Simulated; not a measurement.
# C7H12, revPBE: a self-consistent calculation at fixed positions

Program: an electronic-structure code (development build), plane waves with its own PAW datasets. The system is an isolated atom, molecule or cluster in a periodic box.

## Input

Lengths are in Å, energies in eV and positions fractional. Keys for the starting density, mixing and convergence are left out.

```yaml
crystal:
  lattice:
    - [13.467699, 0.0, 0.0]
    - [0.0, 13.675111, 0.0]
    - [0.0, 0.0, 12.873658]
  atoms:
    - { symbol: C, position: [0.587321913, 0.373725848, 0.617341752] }
    - { symbol: C, position: [0.534245865, 0.399049093, 0.523048782] }
    - { symbol: C, position: [0.576948779, 0.460974949, 0.438340023] }
    - { symbol: C, position: [0.55754812, 0.567224122, 0.457799255] }
    - { symbol: C, position: [0.631980172, 0.626431923, 0.393364638] }
    - { symbol: C, position: [0.437005331, 0.369839921, 0.516462425] }
    - { symbol: C, position: [0.345667243, 0.343658108, 0.509049263] }
    - { symbol: H, position: [0.622751144, 0.30230501, 0.609151581] }
    - { symbol: H, position: [0.639245236, 0.427089779, 0.626772625] }
    - { symbol: H, position: [0.541857509, 0.369030324, 0.686930591] }
    - { symbol: H, position: [0.545174351, 0.438894575, 0.360647414] }
    - { symbol: H, position: [0.655242388, 0.447138241, 0.435140323] }
    - { symbol: H, position: [0.568981415, 0.583728588, 0.538462611] }
    - { symbol: H, position: [0.478302028, 0.584986007, 0.435969312] }
    - { symbol: H, position: [0.616270114, 0.70527855, 0.410430288] }
    - { symbol: H, position: [0.700739639, 0.607745947, 0.411751699] }
    - { symbol: H, position: [0.615139454, 0.619190567, 0.313069409] }
    - { symbol: H, position: [0.311856771, 0.29472145, 0.563817362] }
    - { symbol: H, position: [0.299260361, 0.358687638, 0.442811149] }
kpoints:
  mp_grid: { grid: [1, 1, 1], shift: [0.0, 0.0, 0.0] }
magnetization:
  spin_polarized: false
scf:
  occupations: { method: fermi_dirac }
  lower_state_search: "off"
hamiltonian:
  pseudopotentials: { kind: paw }
  xc: revpbe
basis:
  ecutwfc: 420
```

## Result

- Free energy: -1953.0134 eV per cell, -102.7902 eV per atom (its zero depends on the PAW datasets)
- Energy extrapolated to zero smearing: -1952.9399 eV per cell
- Valence electrons: 40
- k-points at the start of the run: 1
- Spin: not polarised

Electrons near each atom are the smooth valence density's integral over a sphere (radii in Å: C 1.06, H 0.66). The spheres may overlap, only waves up to 11 Å⁻¹ are summed, and the values aren't ionic charges.

| Atom | Electrons |
|---|---|
| C 1 | 4.81 |
| C 2 | 4.73 |
| C 3 | 4.72 |
| C 4 | 4.67 |
| C 5 | 4.75 |
| C 6 | 4.50 |
| C 7 | 4.73 |
| H 8 | 0.87 |
| H 9 | 0.98 |
| H 10 | 0.88 |
| H 11 | 0.84 |
| H 12 | 0.92 |
| H 13 | 0.91 |
| H 14 | 0.84 |
| H 15 | 0.85 |
| H 16 | 1.02 |
| H 17 | 0.92 |
| H 18 | 0.87 |
| H 19 | 0.86 |

Long-wave Fourier components of the smooth valence density, as its integral over the cell times exp(-iG·r), in electrons:

| h k l | d, Å | Re | Im |
|---|---|---|---|
| 0 1 0 | 13.675 | -28.8 | -9.00 |
| 1 0 0 | 13.468 | -30.7 | 7.59 |
| 0 0 1 | 12.874 | -33.9 | -2.07 |
| 1 1 0 | 9.596 | 17.0 | -0.14 |
| 1 -1 0 | 9.596 | 28.4 | -13.8 |
| 0 1 1 | 9.374 | 31.4 | 10.5 |
| 0 1 -1 | 9.374 | 17.4 | 5.90 |
| 1 0 1 | 9.306 | 28.3 | -3.80 |
| 1 0 -1 | 9.306 | 23.7 | -6.03 |
| 1 1 1 | 7.694 | -20.9 | 0.87 |
| 1 1 -1 | 7.694 | -6.99 | -2.97 |
| 1 -1 1 | 7.694 | -21.2 | 6.17 |
| 1 -1 -1 | 7.694 | -28.1 | 15.9 |
| 0 2 0 | 6.838 | 5.46 | 10.2 |

This state isn't known to be the ground state.
